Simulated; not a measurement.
# NiSi3Re4, PBE: a self-consistent calculation at fixed positions

Program: an electronic-structure code (development build), plane waves with its own PAW datasets. The cell is a known structure type with other elements put in, at an estimated volume. It was generated, and needn't be a real material.

## Input

Lengths are in Å, energies in eV and positions fractional. Keys for the starting density, mixing and convergence are left out.

```yaml
crystal:
  lattice:
    - [0.0, 4.964662, 0.0]
    - [4.964662, 0.0, 0.0]
    - [2.482331, 2.482331, -4.979287]
  atoms:
    - { symbol: Ni, position: [0.0, 0.0, 0.0] }
    - { symbol: Si, position: [0.5, 0.5, 0.0] }
    - { symbol: Re, position: [0.6386, 0.1242, 0.2372] }
    - { symbol: Re, position: [0.8758, 0.8758, 0.7628] }
    - { symbol: Re, position: [0.1242, 0.6386, 0.2372] }
    - { symbol: Re, position: [0.3614, 0.3614, 0.7628] }
    - { symbol: Si, position: [0.25, 0.75, 0.5] }
    - { symbol: Si, position: [0.75, 0.25, 0.5] }
kpoints:
  mp_grid: { grid: [4, 4, 4], shift: [0.0, 0.0, 0.5] }
magnetization:
  spin_polarized: false
scf:
  occupations: { method: fermi_dirac }
  lower_state_search: "off"
hamiltonian:
  pseudopotentials: { kind: paw }
  xc: pbe
basis:
  ecutwfc: 420
```

## Result

- Free energy: -51203.4384 eV per cell, -6400.4298 eV per atom (its zero depends on the PAW datasets)
- Energy extrapolated to zero smearing: -51203.3057 eV per cell
- Valence electrons: 90
- k-points at the start of the run: 11
- Spin: not polarised

Electrons near each atom are the smooth valence density's integral over a sphere (radii in Å: Ni 1.38, Si 1.40, Re 1.40). The spheres may overlap, only waves up to 11 Å⁻¹ are summed, and the values aren't ionic charges.

| Atom | Electrons |
|---|---|
| Ni 1 | 19.79 |
| Si 2 | 5.23 |
| Re 3 | 14.41 |
| Re 4 | 14.41 |
| Re 5 | 14.41 |
| Re 6 | 14.41 |
| Si 7 | 4.99 |
| Si 8 | 4.99 |

Long-wave Fourier components of the smooth valence density, as its integral over the cell times exp(-iG·r), in electrons:

| h k l | d, Å | Re | Im |
|---|---|---|---|
| 0 0 1 | 4.979 | 17.2 | 0.00 |
| 0 1 0 | 4.443 | 14.8 | 0.00 |
| 0 1 1 | 4.443 | 14.8 | 0.00 |
| 1 0 0 | 4.443 | 14.8 | 0.00 |
| 1 0 1 | 4.443 | 14.8 | 0.00 |
| 1 1 1 | 3.510 | 12.9 | 0.00 |
| 1 -1 0 | 3.510 | 12.9 | 0.00 |
| 1 1 0 | 2.869 | 16.4 | 31.3 |
| 1 1 2 | 2.869 | 16.4 | -31.3 |
| 1 -1 1 | 2.869 | 16.4 | 31.3 |
| 1 -1 -1 | 2.869 | 16.4 | -31.3 |
| 0 1 2 | 2.760 | 11.2 | 0.00 |
| 0 1 -1 | 2.760 | 11.2 | 0.00 |
| 1 0 2 | 2.760 | 11.2 | 0.00 |

This state isn't known to be the ground state.
